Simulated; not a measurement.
# S4TiHg3, PBE with spin-orbit coupling: a self-consistent calculation at fixed positions

Program: an electronic-structure code (development build), plane waves with its own PAW datasets. The cell is a known structure type with other elements put in, at an estimated volume. It was generated, and needn't be a real material.

## Input

Lengths are in Å, energies in eV and positions fractional. Keys for the starting density, mixing and convergence are left out.

```yaml
crystal:
  lattice:
    - [-3.65925434, 3.65925434, 3.65925434]
    - [3.65925434, -3.65925434, 3.65925434]
    - [3.65925434, 3.65925434, -3.65925434]
  atoms:
    - { symbol: S, position: [0.334, 0.334, 0.334] }
    - { symbol: S, position: [0.666, 0.0, 0.0] }
    - { symbol: S, position: [0.0, 0.0, 0.666] }
    - { symbol: S, position: [0.0, 0.666, 0.0] }
    - { symbol: Ti, position: [0.0, 0.0, 0.0], spin: 1, spin_axis: [0.57735, 0.57735, -0.57735] }
    - { symbol: Hg, position: [0.0, 0.5, 0.5] }
    - { symbol: Hg, position: [0.5, 0.0, 0.5] }
    - { symbol: Hg, position: [0.5, 0.5, 0.0] }
kpoints:
  mp_grid: { grid: [4, 4, 4], shift: [0.5, 0.5, 0.5] }
magnetization:
  noncollinear: true
  spin_orbit: true
scf:
  occupations: { method: fermi_dirac, width: 0.0287 }
hamiltonian:
  pseudopotentials: { kind: paw_fr }
  xc: pbe
basis:
  ecutwfc: 420
```

## Result

- Free energy: -47670.4576 eV per cell, -5958.8072 eV per atom (its zero depends on the PAW datasets)
- Energy extrapolated to zero smearing: -47670.4566 eV per cell
- Valence electrons: 96
- k-points at the start of the run: 12
- Spin: spinor wavefunctions, with every site's spin moment under 0.01 μB

Electrons near each atom are the smooth valence density's integral over a sphere (radii in Å: S 1.32, Ti 1.40, Hg 1.40). The spheres may overlap, only waves up to 11 Å⁻¹ are summed, and the values aren't ionic charges.

| Atom | Electrons |
|---|---|
| S 1 | 5.33 |
| S 2 | 5.33 |
| S 3 | 5.33 |
| S 4 | 5.33 |
| Ti 5 | 12.01 |
| Hg 6 | 18.35 |
| Hg 7 | 18.35 |
| Hg 8 | 18.35 |

Long-wave Fourier components of the smooth valence density, as its integral over the cell times exp(-iG·r), in electrons:

| h k l | d, Å | Re | Im |
|---|---|---|---|
| 0 0 1 | 5.175 | -2.37 | 0.00 |
| 0 1 0 | 5.175 | -2.37 | 0.00 |
| 0 1 -1 | 5.175 | -2.37 | 0.00 |
| 1 0 0 | 5.175 | -2.37 | 0.00 |
| 1 0 -1 | 5.175 | -2.37 | 0.00 |
| 1 -1 0 | 5.175 | -2.37 | 0.00 |
| 1 1 -1 | 3.659 | 44.4 | 0.00 |
| 1 -1 1 | 3.659 | 44.4 | 0.00 |
| 1 -1 -1 | 3.659 | 44.4 | 0.00 |
| 0 1 1 | 2.988 | -6.45 | 6.77 |
| 0 1 -2 | 2.988 | -6.45 | 6.77 |
| 0 2 -1 | 2.988 | -6.45 | -6.77 |
| 1 0 1 | 2.988 | -6.45 | 6.77 |
| 1 1 0 | 2.988 | -6.45 | 6.77 |

This state isn't known to be the ground state.
